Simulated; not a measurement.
# TiCsCl3, PBE0: a self-consistent calculation at fixed positions

Program: an electronic-structure code (development build), plane waves with its own PAW datasets. The cell is a known structure type with other elements put in, at an estimated volume. It was generated, and needn't be a real material.

## Input

Lengths are in Å, energies in eV and positions fractional. Keys for the starting density, mixing and convergence are left out.

```yaml
crystal:
  lattice:
    - [5.383017, 0.0, 0.0]
    - [0.0, 5.383017, 0.0]
    - [0.0, 0.0, 5.383017]
  atoms:
    - { symbol: Ti, position: [0.5, 0.5, 0.5], spin: 1.0 }
    - { symbol: Cs, position: [0.0, 0.0, 0.0], spin: 0.0 }
    - { symbol: Cl, position: [0.5, 0.5, 0.0], spin: 0.0 }
    - { symbol: Cl, position: [0.0, 0.5, 0.5], spin: 0.0 }
    - { symbol: Cl, position: [0.5, 0.0, 0.5], spin: 0.0 }
kpoints:
  mp_grid: { grid: [2, 2, 2], shift: [0, 0, 0] }
magnetization:
  spin_polarized: true
scf:
  occupations: { method: cold, width: 0.0759 }
hamiltonian:
  pseudopotentials: { kind: paw }
  xc: pbe0
basis:
  ecutwfc: 420
```

## Result

The hybrid ran on the mesh above. Its free energy and density were then corrected to a 4×4×4 mesh, by adding the change that a PBE run showed between the two meshes.

- Free energy: -11424.3459 eV per cell, -2284.8692 eV per atom (its zero depends on the PAW datasets)
- Valence electrons: 42
- Spin: collinear
- Total spin moment of the cell: about 2.0 μB

Electrons near each atom are the smooth valence density's integral over a sphere (radii in Å: Ti 1.40, Cs 1.40, Cl 1.28). The spheres may overlap, only waves up to 11 Å⁻¹ are summed, and the values aren't ionic charges. The spin moments are the program's own, from other spheres that don't overlap.

| Atom | Electrons | Spin moment, μB |
|---|---|---|
| Ti 1 | 10.46 | 1.67 |
| Cs 2 | 6.67 | 0.00 |
| Cl 3 | 6.24 | 0.01 |
| Cl 4 | 6.24 | 0.01 |
| Cl 5 | 6.24 | 0.01 |

Long-wave Fourier components of the smooth valence density, as its integral over the cell times exp(-iG·r), in electrons:

| h k l | d, Å | Re | Im |
|---|---|---|---|
| 0 0 1 | 5.383 | -9.44 | 0.00 |
| 0 1 0 | 5.383 | -9.44 | 0.00 |
| 1 0 0 | 5.383 | -9.44 | 0.00 |
| 0 1 1 | 3.806 | 8.19 | 0.00 |
| 0 1 -1 | 3.806 | 8.10 | 0.00 |
| 1 0 1 | 3.806 | 8.19 | 0.00 |
| 1 0 -1 | 3.806 | 8.10 | 0.00 |
| 1 1 0 | 3.806 | 8.19 | 0.00 |
| 1 -1 0 | 3.806 | 8.10 | 0.00 |
| 1 1 1 | 3.108 | 6.83 | 0.00 |
| 1 1 -1 | 3.108 | 6.90 | 0.00 |
| 1 -1 1 | 3.108 | 6.90 | 0.00 |
| 1 -1 -1 | 3.108 | 6.90 | 0.00 |
| 0 0 2 | 2.692 | 17.9 | 0.00 |

This state isn't known to be the ground state.
